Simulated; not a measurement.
# F2La2Se2, r2SCAN: a self-consistent calculation at fixed positions

Program: an electronic-structure code (development build), plane waves with its own PAW datasets. The cell is a known structure type with other elements put in, at an estimated volume. It was generated, and needn't be a real material.

## Input

Lengths are in Å, energies in eV and positions fractional. Keys for the starting density, mixing and convergence are left out.

```yaml
crystal:
  lattice:
    - [4.159587, 0.0, 0.0]
    - [0.0, 4.159587, 0.0]
    - [0.0, 0.0, 7.176364]
  atoms:
    - { symbol: F, position: [0.75, 0.25, 0.0] }
    - { symbol: F, position: [0.25, 0.75, 0.0] }
    - { symbol: La, position: [0.25, 0.25, 0.2305] }
    - { symbol: La, position: [0.75, 0.75, 0.7695] }
    - { symbol: Se, position: [0.25, 0.25, 0.648] }
    - { symbol: Se, position: [0.75, 0.75, 0.352] }
kpoints:
  mp_grid: { grid: [4, 4, 3], shift: [0.0, 0.0, 0.5] }
magnetization:
  spin_polarized: false
scf:
  occupations: { method: gaussian, width: 0.1564 }
  lower_state_search: "off"
hamiltonian:
  pseudopotentials: { kind: paw }
  xc: r2scan
basis:
  ecutwfc: 500
```

## Result

- Free energy: -25119.2549 eV per cell, -4186.5425 eV per atom (its zero depends on the PAW datasets)
- Energy extrapolated to zero smearing: -25119.2549 eV per cell
- Valence electrons: 68
- k-points at the start of the run: 12
- Spin: not polarised

Electrons near each atom are the smooth valence density's integral over a sphere (radii in Å: F 0.96, La 1.40, Se 1.40). The spheres may overlap, only waves up to 11 Å⁻¹ are summed, and the values aren't ionic charges.

| Atom | Electrons |
|---|---|
| F 1 | 6.73 |
| F 2 | 6.73 |
| La 3 | 8.07 |
| La 4 | 8.07 |
| Se 5 | 15.21 |
| Se 6 | 15.21 |

Long-wave Fourier components of the smooth valence density, as its integral over the cell times exp(-iG·r), in electrons:

| h k l | d, Å | Re | Im |
|---|---|---|---|
| 0 0 1 | 7.176 | -2.23 | 0.00 |
| 0 1 1 | 3.599 | 9.34 | 0.00 |
| 0 1 -1 | 3.599 | -9.34 | 0.00 |
| 1 0 1 | 3.599 | 9.34 | 0.00 |
| 1 0 -1 | 3.599 | -9.34 | 0.00 |
| 0 0 2 | 3.588 | -5.07 | 0.00 |
| 1 1 0 | 2.941 | -18.4 | 0.00 |
| 1 -1 0 | 2.941 | 18.4 | 0.00 |
| 1 1 1 | 2.722 | 21.9 | 0.00 |
| 1 1 -1 | 2.722 | 21.9 | 0.00 |
| 1 -1 1 | 2.722 | -21.9 | 0.00 |
| 1 -1 -1 | 2.722 | -21.9 | 0.00 |
| 0 1 2 | 2.717 | -21.2 | 0.00 |
| 0 1 -2 | 2.717 | 21.2 | 0.00 |

This state isn't known to be the ground state.
